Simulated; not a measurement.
# OH2, a composed functional: a self-consistent calculation at fixed positions

Program: an electronic-structure code (development build), plane waves with its own PAW datasets. The system is an isolated atom, molecule or cluster in a periodic box.

## Input

Lengths are in Å, energies in eV and positions fractional. Keys for the starting density, mixing and convergence are left out.

```yaml
crystal:
  lattice:
    - [12.703719, 0.0, 0.0]
    - [0.0, 12.794886, 0.0]
    - [0.0, 0.0, 11.903843]
  atoms:
    - { symbol: O, position: [0.469788524, 0.52658175, 0.50997709] }
    - { symbol: H, position: [0.459169132, 0.455897419, 0.49002291] }
    - { symbol: H, position: [0.540830868, 0.544102581, 0.490658539] }
kpoints:
  mp_grid: { grid: [1, 1, 1], shift: [0.0, 0.0, 0.0] }
magnetization:
  spin_polarized: false
scf:
  occupations: { method: fixed }
  lower_state_search: "off"
hamiltonian:
  pseudopotentials: { kind: paw }
  xc: { exchange: r2scan, correlation: pbe }
basis:
  ecutwfc: 500
```

## Result

- Free energy: -600.5599 eV per cell, -200.1866 eV per atom (its zero depends on the PAW datasets)
- Valence electrons: 8
- k-points at the start of the run: 1
- Spin: not polarised

Electrons near each atom are the smooth valence density's integral over a sphere (radii in Å: O 0.95, H 0.66). The spheres may overlap, only waves up to 11 Å⁻¹ are summed, and the values aren't ionic charges.

| Atom | Electrons |
|---|---|
| O 1 | 6.03 |
| H 2 | 1.12 |
| H 3 | 1.08 |

Long-wave Fourier components of the smooth valence density, as its integral over the cell times exp(-iG·r), in electrons:

| h k l | d, Å | Re | Im |
|---|---|---|---|
| 0 1 0 | 12.795 | -7.70 | 1.09 |
| 1 0 0 | 12.704 | -7.68 | -1.23 |
| 0 0 1 | 11.904 | -7.78 | 0.33 |
| 1 1 0 | 9.015 | 7.52 | 0.14 |
| 1 -1 0 | 9.015 | 7.25 | 2.23 |
| 0 1 1 | 8.715 | 7.42 | -1.37 |
| 0 1 -1 | 8.715 | 7.54 | -0.74 |
| 1 0 1 | 8.686 | 7.53 | 0.88 |
| 1 0 -1 | 8.686 | 7.39 | 1.51 |
| 1 1 1 | 7.187 | -7.32 | 0.18 |
| 1 1 -1 | 7.187 | -7.30 | -0.46 |
| 1 -1 1 | 7.187 | -7.18 | -1.87 |
| 1 -1 -1 | 7.187 | -6.93 | -2.46 |
| 0 2 0 | 6.397 | 6.86 | -2.01 |

This state isn't known to be the ground state.
